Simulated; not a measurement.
# MnCo, PBE: a self-consistent calculation at fixed positions

Program: an electronic-structure code (development build), plane waves with its own PAW datasets. The cell is a known structure type with other elements put in, at an estimated volume, with no exact symmetry. It was generated, and needn't be a real material.

## Input

Lengths are in Å, energies in eV and positions fractional. Keys for the starting density, mixing and convergence are left out.

```yaml
crystal:
  lattice:
    - [2.56138788, -0.08240051, 0.00721813]
    - [-1.23401081, 2.21309791, -0.07066934]
    - [0.00725829, -0.09077492, 4.1027247]
  atoms:
    - { symbol: Mn, position: [0.382445258, 0.657272959, 0.249908723], spin: 4.41, spin_axis: [0.49338, 0.7153, -0.4949] }
    - { symbol: Co, position: [0.68512083, 0.347261079, 0.774080489], spin: 2.94, spin_axis: [-0.40458, -0.90458, 0.13437] }
kpoints:
  mp_grid: { grid: [8, 8, 5], shift: [0.0, 0.0, 0.0] }
magnetization:
  noncollinear: true
  spin_orbit: false
scf:
  occupations: { method: fermi_dirac }
hamiltonian:
  pseudopotentials: { kind: paw }
  xc: pbe
basis:
  ecutwfc: 420
```

## Result

The moments were held by a constraint that the input above leaves out: spin_locking {"lock_directions": true}.

- Free energy: -9024.7486 eV per cell, -4512.3743 eV per atom (its zero depends on the PAW datasets)
- Energy extrapolated to zero smearing: -9024.6941 eV per cell
- Valence electrons: 32
- k-points at the start of the run: 162
- Spin: spinor wavefunctions, with every site's spin moment under 0.01 μB

Electrons near each atom are the smooth valence density's integral over a sphere (radii in Å: Mn 1.40, Co 1.39). The spheres may overlap, only waves up to 11 Å⁻¹ are summed, and the values aren't ionic charges.

| Atom | Electrons |
|---|---|
| Mn 1 | 14.98 |
| Co 2 | 17.04 |

Long-wave Fourier components of the smooth valence density, as its integral over the cell times exp(-iG·r), in electrons:

| h k l | d, Å | Re | Im |
|---|---|---|---|
| 0 0 1 | 4.098 | 2.17 | 1.99 |
| 1 -1 0 | 2.217 | -6.69 | -0.72 |
| 1 0 0 | 2.197 | -10.1 | 3.97 |
| 0 1 0 | 2.170 | -10.3 | -1.63 |
| 0 0 2 | 2.049 | -16.9 | 2.89 |
| 1 -1 1 | 1.976 | 14.4 | -4.95 |
| 0 1 -1 | 1.961 | -14.5 | 0.16 |
| 1 0 -1 | 1.955 | 12.8 | -0.40 |
| 1 -1 -1 | 1.925 | -15.5 | 2.49 |
| 1 0 1 | 1.918 | -13.6 | 2.91 |
| 0 1 1 | 1.877 | 12.2 | -2.40 |
| 0 1 -2 | 1.531 | 5.12 | 2.44 |
| 1 -1 2 | 1.529 | 6.30 | -0.53 |
| 1 0 -2 | 1.516 | 8.54 | -1.88 |
